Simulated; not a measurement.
# NaSnH3, r2SCAN: a self-consistent calculation at fixed positions

Program: an electronic-structure code (development build), plane waves with its own PAW datasets. The cell is a known structure type with other elements put in, at an estimated volume. It was generated, and needn't be a real material.

## Input

Lengths are in Å, energies in eV and positions fractional. Keys for the starting density, mixing and convergence are left out.

```yaml
crystal:
  lattice:
    - [3.574748, 0.0, 0.0]
    - [0.0, 3.574748, 0.0]
    - [0.0, 0.0, 3.574748]
  atoms:
    - { symbol: Na, position: [0.5, 0.5, 0.5] }
    - { symbol: Sn, position: [0.0, 0.0, 0.0] }
    - { symbol: H, position: [0.0, 0.0, 0.5] }
    - { symbol: H, position: [0.5, 0.0, 0.0] }
    - { symbol: H, position: [0.0, 0.5, 0.0] }
kpoints:
  mp_grid: { grid: [5, 5, 5], shift: [0.5, 0.5, 0.5] }
magnetization:
  spin_polarized: false
scf:
  occupations: { method: fermi_dirac, width: 0.0151 }
  lower_state_search: "off"
hamiltonian:
  pseudopotentials: { kind: paw }
  xc: r2scan
basis:
  ecutwfc: 500
```

## Result

- Free energy: -7571.4929 eV per cell, -1514.2986 eV per atom (its zero depends on the PAW datasets)
- Energy extrapolated to zero smearing: -7571.4918 eV per cell
- Valence electrons: 26
- k-points at the start of the run: 10
- Spin: not polarised

Electrons near each atom are the smooth valence density's integral over a sphere (radii in Å: Na 1.40, Sn 1.40, H 0.66). The spheres may overlap, only waves up to 11 Å⁻¹ are summed, and the values aren't ionic charges.

| Atom | Electrons |
|---|---|
| Na 1 | 8.40 |
| Sn 2 | 13.04 |
| H 3 | 0.75 |
| H 4 | 0.75 |
| H 5 | 0.75 |

Long-wave Fourier components of the smooth valence density, as its integral over the cell times exp(-iG·r), in electrons:

| h k l | d, Å | Re | Im |
|---|---|---|---|
| 0 0 1 | 3.575 | 3.16 | 0.00 |
| 0 1 0 | 3.575 | 3.16 | 0.00 |
| 1 0 0 | 3.575 | 3.16 | 0.00 |
| 0 1 1 | 2.528 | 12.5 | 0.00 |
| 0 1 -1 | 2.528 | 12.5 | 0.00 |
| 1 0 1 | 2.528 | 12.5 | 0.00 |
| 1 0 -1 | 2.528 | 12.5 | 0.00 |
| 1 1 0 | 2.528 | 12.5 | 0.00 |
| 1 -1 0 | 2.528 | 12.5 | 0.00 |
| 1 1 1 | 2.064 | -1.52 | 0.00 |
| 1 1 -1 | 2.064 | -1.52 | 0.00 |
| 1 -1 1 | 2.064 | -1.52 | 0.00 |
| 1 -1 -1 | 2.064 | -1.52 | 0.00 |
| 0 0 2 | 1.787 | 10.4 | 0.00 |

This state isn't known to be the ground state.
